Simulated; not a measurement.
# F8Cs2As2, r2SCAN: a self-consistent calculation at fixed positions

Program: an electronic-structure code (development build), plane waves with its own PAW datasets. The cell is a slab in vacuum. It was generated, and needn't be a real material.

## Input

Lengths are in Å, energies in eV and positions fractional. Keys for the starting density, mixing and convergence are left out.

```yaml
crystal:
  lattice:
    - [8.357984, 0.0, 0.0]
    - [2.470169, 8.422536, 0.0]
    - [0.0, 0.0, 20.26602524]
  atoms:
    - { symbol: F, position: [0.602331, 0.666564, 0.48808471] }
    - { symbol: F, position: [0.856211, 0.200143, 0.56882006] }
    - { symbol: Cs, position: [0.245348, 0.672742, 0.56384127] }
    - { symbol: Cs, position: [0.160763, 0.182932, 0.42731659] }
    - { symbol: F, position: [0.81184, 0.799659, 0.55054877] }
    - { symbol: F, position: [0.615474, 0.089132, 0.46897847] }
    - { symbol: As, position: [0.767885, 0.596659, 0.54323331] }
    - { symbol: As, position: [0.612336, 0.313482, 0.44431077] }
    - { symbol: F, position: [0.186892, 0.813709, 0.41942117] }
    - { symbol: F, position: [0.205152, 0.048812, 0.58057883] }
    - { symbol: F, position: [0.929641, 0.549041, 0.48495052] }
    - { symbol: F, position: [0.438478, 0.345418, 0.49270109] }
kpoints:
  mp_grid: { grid: [3, 2, 1], shift: [0.0, 0.5, 0.0] }
magnetization:
  spin_polarized: false
scf:
  occupations: { method: fermi_dirac }
  lower_state_search: "off"
hamiltonian:
  pseudopotentials: { kind: paw }
  xc: r2scan
efield:
  axis: 3
  dipole_correction: true
  amplitude: -0.061
basis:
  ecutwfc: 500
```

## Result

- Free energy: -27575.8705 eV per cell, -2297.9892 eV per atom (its zero depends on the PAW datasets)
- Energy extrapolated to zero smearing: -27575.7078 eV per cell
- Valence electrons: 104
- k-points at the start of the run: 3
- Spin: not polarised

Electrons near each atom are the smooth valence density's integral over a sphere (radii in Å: F 0.96, Cs 1.40, As 1.40). The spheres may overlap, only waves up to 11 Å⁻¹ are summed, and the values aren't ionic charges.

| Atom | Electrons |
|---|---|
| F 1 | 6.74 |
| F 2 | 6.50 |
| Cs 3 | 6.66 |
| Cs 4 | 6.66 |
| F 5 | 6.65 |
| F 6 | 6.60 |
| As 7 | 14.80 |
| As 8 | 14.22 |
| F 9 | 6.59 |
| F 10 | 6.54 |
| F 11 | 6.75 |
| F 12 | 6.77 |

Long-wave Fourier components of the smooth valence density, as the integral over the cell of the density times exp(-iG·r), in electrons:

| h k l | d, Å | Re | Im |
|---|---|---|---|
| 0 0 1 | 20.266 | -97.0 | 0.84 |
| 0 0 2 | 10.133 | 77.7 | -1.53 |
| 0 1 0 | 8.422 | -10.9 | -2.06 |
| 1 0 0 | 8.020 | -3.86 | 16.6 |
| 0 1 1 | 7.778 | 4.85 | 1.32 |
| 0 1 -1 | 7.778 | 18.6 | 1.89 |
| 1 0 1 | 7.457 | 1.38 | -11.8 |
| 1 0 -1 | 7.457 | 8.09 | -23.2 |
| 1 1 0 | 6.850 | 5.53 | -5.74 |
| 0 0 3 | 6.755 | -51.4 | 1.85 |
| 1 1 1 | 6.489 | 1.14 | 0.73 |
| 1 1 -1 | 6.489 | -8.81 | 8.41 |
| 0 1 2 | 6.477 | -0.97 | 0.19 |
| 0 1 -2 | 6.477 | -26.4 | -0.96 |

This state isn't known to be the ground state.
